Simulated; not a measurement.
# Ba3Al2Br2O5, r2SCAN with spin-orbit coupling: a self-consistent calculation at fixed positions

Program: an electronic-structure code (development build), plane waves with its own PAW datasets. The cell is a known structure type with other elements put in, then strained and with its atoms displaced. It was generated, and needn't be a real material.

## Input

Lengths are in Å, energies in eV and positions fractional. Keys for the starting density, mixing and convergence are left out.

```yaml
crystal:
  lattice:
    - [0.018078, 3.885305, -0.086193]
    - [3.931934, 0.018078, -0.046706]
    - [2.116921, 2.213589, -12.796953]
  atoms:
    - { symbol: Ba, position: [0.503961, 0.479791, 0.003988] }
    - { symbol: Ba, position: [0.372364, 0.343832, 0.316972] }
    - { symbol: Ba, position: [0.664782, 0.665965, 0.68531] }
    - { symbol: Al, position: [0.061311, 0.07784, 0.84831] }
    - { symbol: Al, position: [0.919454, 0.92615, 0.164665] }
    - { symbol: Br, position: [0.199698, 0.187342, 0.584335] }
    - { symbol: Br, position: [0.794947, 0.796065, 0.400856] }
    - { symbol: O, position: [0.572386, 0.114241, 0.823336] }
    - { symbol: O, position: [0.07628, 0.606215, 0.832985] }
    - { symbol: O, position: [0.417403, 0.91389, 0.183025] }
    - { symbol: O, position: [0.903734, 0.419205, 0.179502] }
    - { symbol: O, position: [0.02481, 0.007506, 0.00268] }
kpoints:
  mp_grid: { grid: [5, 5, 2], shift: [0.5, 0.5, 0.5] }
magnetization:
  noncollinear: true
  spin_orbit: true
scf:
  occupations: { method: gaussian, width: 0.1394 }
hamiltonian:
  pseudopotentials: { kind: paw_fr }
  xc: r2scan
basis:
  ecutwfc: 500
```

## Result

- Free energy: -27375.2190 eV per cell, -2281.2683 eV per atom (its zero depends on the PAW datasets)
- Energy extrapolated to zero smearing: -27375.2190 eV per cell
- Valence electrons: 80
- k-points at the start of the run: 25
- Spin: spinor wavefunctions, with every site's spin moment under 0.01 μB

Electrons near each atom are the smooth valence density's integral over a sphere (radii in Å: Ba 1.40, Al 1.40, Br 1.40, O 0.95). The spheres may overlap, only waves up to 11 Å⁻¹ are summed, and the values aren't ionic charges.

| Atom | Electrons |
|---|---|
| Ba 1 | 7.42 |
| Ba 2 | 7.58 |
| Ba 3 | 7.50 |
| Al 4 | 2.88 |
| Al 5 | 2.81 |
| Br 6 | 6.28 |
| Br 7 | 6.32 |
| O 8 | 5.76 |
| O 9 | 5.75 |
| O 10 | 5.78 |
| O 11 | 5.77 |
| O 12 | 5.74 |

Long-wave Fourier components of the smooth valence density, as its integral over the cell times exp(-iG·r), in electrons:

| h k l | d, Å | Re | Im |
|---|---|---|---|
| 0 0 1 | 12.719 | 10.2 | -1.25 |
| 0 0 2 | 6.359 | -7.66 | 0.98 |
| 0 0 3 | 4.240 | -0.17 | 1.45 |
| 0 1 1 | 3.898 | -2.15 | -0.37 |
| 0 1 0 | 3.872 | -1.09 | -0.64 |
| 1 0 1 | 3.863 | -0.46 | 0.27 |
| 1 0 0 | 3.814 | -2.21 | 0.40 |
| 0 1 2 | 3.598 | 3.71 | -1.97 |
| 1 0 2 | 3.588 | 5.26 | -2.46 |
| 0 1 -1 | 3.536 | 2.91 | -0.98 |
| 1 0 -1 | 3.475 | 3.51 | -1.48 |
| 0 0 4 | 3.180 | -2.24 | -0.74 |
| 1 0 3 | 3.152 | 4.64 | 0.99 |
| 0 1 3 | 3.146 | 4.33 | 0.34 |

This state isn't known to be the ground state.
